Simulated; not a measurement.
# K2TmAlS6, r2SCAN: a self-consistent calculation at fixed positions

Program: an electronic-structure code (development build), plane waves with its own PAW datasets. The cell is a known structure type with other elements put in, then strained and with its atoms displaced. It was generated, and needn't be a real material.

## Input

Lengths are in Å, energies in eV and positions fractional. Keys for the starting density, mixing and convergence are left out.

```yaml
crystal:
  lattice:
    - [-0.013669, 4.59714, 4.64396]
    - [4.562932, 0.021823, 4.608468]
    - [4.557388, 4.556104, 0.027367]
  atoms:
    - { symbol: K, position: [0.243623, 0.222505, 0.248608] }
    - { symbol: K, position: [0.776986, 0.786769, 0.755543] }
    - { symbol: Tm, position: [0.499785, 0.488211, 0.493201] }
    - { symbol: Al, position: [0.007165, 0.980537, 0.03052] }
    - { symbol: S, position: [0.792221, 0.234301, 0.1996] }
    - { symbol: S, position: [0.229174, 0.808265, 0.233345] }
    - { symbol: S, position: [0.26813, 0.723577, 0.760095] }
    - { symbol: S, position: [0.746307, 0.223714, 0.753786] }
    - { symbol: S, position: [0.207994, 0.230133, 0.789401] }
    - { symbol: S, position: [0.767011, 0.799034, 0.211934] }
kpoints:
  mp_grid: { grid: [4, 4, 4], shift: [0.5, 0.5, 0.5] }
magnetization:
  spin_polarized: false
scf:
  occupations: { method: fermi_dirac }
  lower_state_search: standard
hamiltonian:
  pseudopotentials: { kind: paw }
  xc: r2scan
basis:
  ecutwfc: 500
```

## Result

- Free energy: -21986.4110 eV per cell, -2198.6411 eV per atom (its zero depends on the PAW datasets)
- Energy extrapolated to zero smearing: -21986.2247 eV per cell
- Valence electrons: 80
- k-points at the start of the run: 32
- Spin: not polarised

Electrons near each atom are the smooth valence density's integral over a sphere (radii in Å: K 1.40, Tm 1.40, Al 1.40, S 1.32). The spheres may overlap, only waves up to 11 Å⁻¹ are summed, and the values aren't ionic charges.

| Atom | Electrons |
|---|---|
| K 1 | 7.92 |
| K 2 | 7.94 |
| Tm 3 | 21.44 |
| Al 4 | 4.27 |
| S 5 | 5.56 |
| S 6 | 5.61 |
| S 7 | 5.41 |
| S 8 | 5.39 |
| S 9 | 5.45 |
| S 10 | 5.51 |

Long-wave Fourier components of the smooth valence density, as its integral over the cell times exp(-iG·r), in electrons:

| h k l | d, Å | Re | Im |
|---|---|---|---|
| 1 0 0 | 5.325 | -13.7 | -0.19 |
| 1 1 1 | 5.304 | -21.7 | -2.00 |
| 0 1 0 | 5.271 | -11.1 | -1.74 |
| 0 0 1 | 5.262 | -13.2 | -0.95 |
| 1 1 0 | 4.612 | 16.7 | 2.20 |
| 0 1 1 | 4.567 | 15.9 | -0.84 |
| 1 0 1 | 4.565 | 15.6 | 0.58 |
| 2 1 1 | 3.267 | 21.1 | -1.49 |
| 1 0 -1 | 3.248 | 22.9 | 0.54 |
| 1 2 1 | 3.242 | 20.1 | 0.81 |
| 1 -1 0 | 3.236 | 22.4 | 0.17 |
| 0 1 -1 | 3.223 | 22.4 | 1.96 |
| 1 1 2 | 3.222 | 21.2 | -0.52 |
| 2 1 0 | 2.789 | -20.8 | -0.96 |

This state isn't known to be the ground state.
